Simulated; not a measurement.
# As4Nb5Pd4, a composed functional: a self-consistent calculation at fixed positions

Program: an electronic-structure code (development build), plane waves with its own PAW datasets. The cell is strained, with displaced atoms. It was generated, and needn't be a real material.

## Input

Lengths are in Å, energies in eV and positions fractional. Keys for the starting density, mixing and convergence are left out.

```yaml
crystal:
  lattice:
    - [0.032237, -0.013533, 3.998933]
    - [5.452084, -5.332638, 2.062593]
    - [5.385917, 5.298708, -1.97367]
  atoms:
    - { symbol: As, position: [0.289248, 0.792155, 0.315101] }
    - { symbol: As, position: [0.060165, 0.683089, 0.827782] }
    - { symbol: As, position: [0.69315, 0.192125, 0.670574] }
    - { symbol: As, position: [0.928113, 0.308913, 0.192673] }
    - { symbol: Nb, position: [0.422246, 0.916129, 0.693411] }
    - { symbol: Nb, position: [0.274552, 0.301784, 0.940399] }
    - { symbol: Nb, position: [0.627615, 0.087954, 0.302774] }
    - { symbol: Nb, position: [0.625402, 0.69303, 0.062274] }
    - { symbol: Pd, position: [0.101967, 0.2806, 0.518157] }
    - { symbol: Pd, position: [0.425128, 0.471351, 0.271916] }
    - { symbol: Pd, position: [0.880552, 0.716912, 0.490001] }
    - { symbol: Pd, position: [0.622251, 0.499518, 0.726546] }
    - { symbol: Nb, position: [0.966693, 0.010183, 0.988186] }
kpoints:
  mp_grid: { grid: [5, 3, 3], shift: [0.0, 0.0, 0.0] }
magnetization:
  spin_polarized: false
scf:
  occupations: { method: fermi_dirac }
  lower_state_search: "off"
hamiltonian:
  pseudopotentials: { kind: paw }
  xc:
    exchange: { pbe: { weight: 1.0, kappa: 0.757, mu: 0.2425 } }
    correlation: { pbe: { weight: 1.0, beta: 0.031 } }
basis:
  ecutwfc: 420
```

## Result

- Free energy: -70447.0609 eV per cell, -5419.0047 eV per atom (its zero depends on the PAW datasets)
- Energy extrapolated to zero smearing: -70446.9453 eV per cell
- Valence electrons: 197
- k-points at the start of the run: 23
- Spin: not polarised

Electrons near each atom are the smooth valence density's integral over a sphere (radii in Å: As 1.40, Nb 1.40, Pd 1.40). The spheres may overlap, only waves up to 11 Å⁻¹ are summed, and the values aren't ionic charges.

| Atom | Electrons |
|---|---|
| As 1 | 14.41 |
| As 2 | 14.44 |
| As 3 | 14.56 |
| As 4 | 14.63 |
| Nb 5 | 11.17 |
| Nb 6 | 11.21 |
| Nb 7 | 11.17 |
| Nb 8 | 11.26 |
| Pd 9 | 17.57 |
| Pd 10 | 17.59 |
| Pd 11 | 17.46 |
| Pd 12 | 17.47 |
| Nb 13 | 11.29 |

Long-wave Fourier components of the smooth valence density, as its integral over the cell times exp(-iG·r), in electrons:

| h k l | d, Å | Re | Im |
|---|---|---|---|
| 0 1 0 | 7.608 | -18.2 | -4.07 |
| 0 0 1 | 7.561 | -13.5 | 0.14 |
| 0 1 1 | 5.418 | -1.51 | 2.90 |
| 0 1 -1 | 5.309 | 3.19 | 0.33 |
| 0 2 0 | 3.804 | -30.0 | 0.11 |
| 0 0 2 | 3.780 | -20.8 | -0.21 |
| 1 1 0 | 3.771 | 9.58 | -2.03 |
| 1 1 -1 | 3.750 | 14.0 | 6.65 |
| 1 0 0 | 3.733 | 0.78 | 6.33 |
| 1 0 -1 | 3.732 | 10.5 | -6.46 |
| 0 2 1 | 3.426 | 28.0 | 2.06 |
| 0 1 2 | 3.413 | -5.36 | 1.71 |
| 0 2 -1 | 3.370 | 2.83 | -5.23 |
| 0 1 -2 | 3.358 | 34.1 | 3.01 |

This state isn't known to be the ground state.
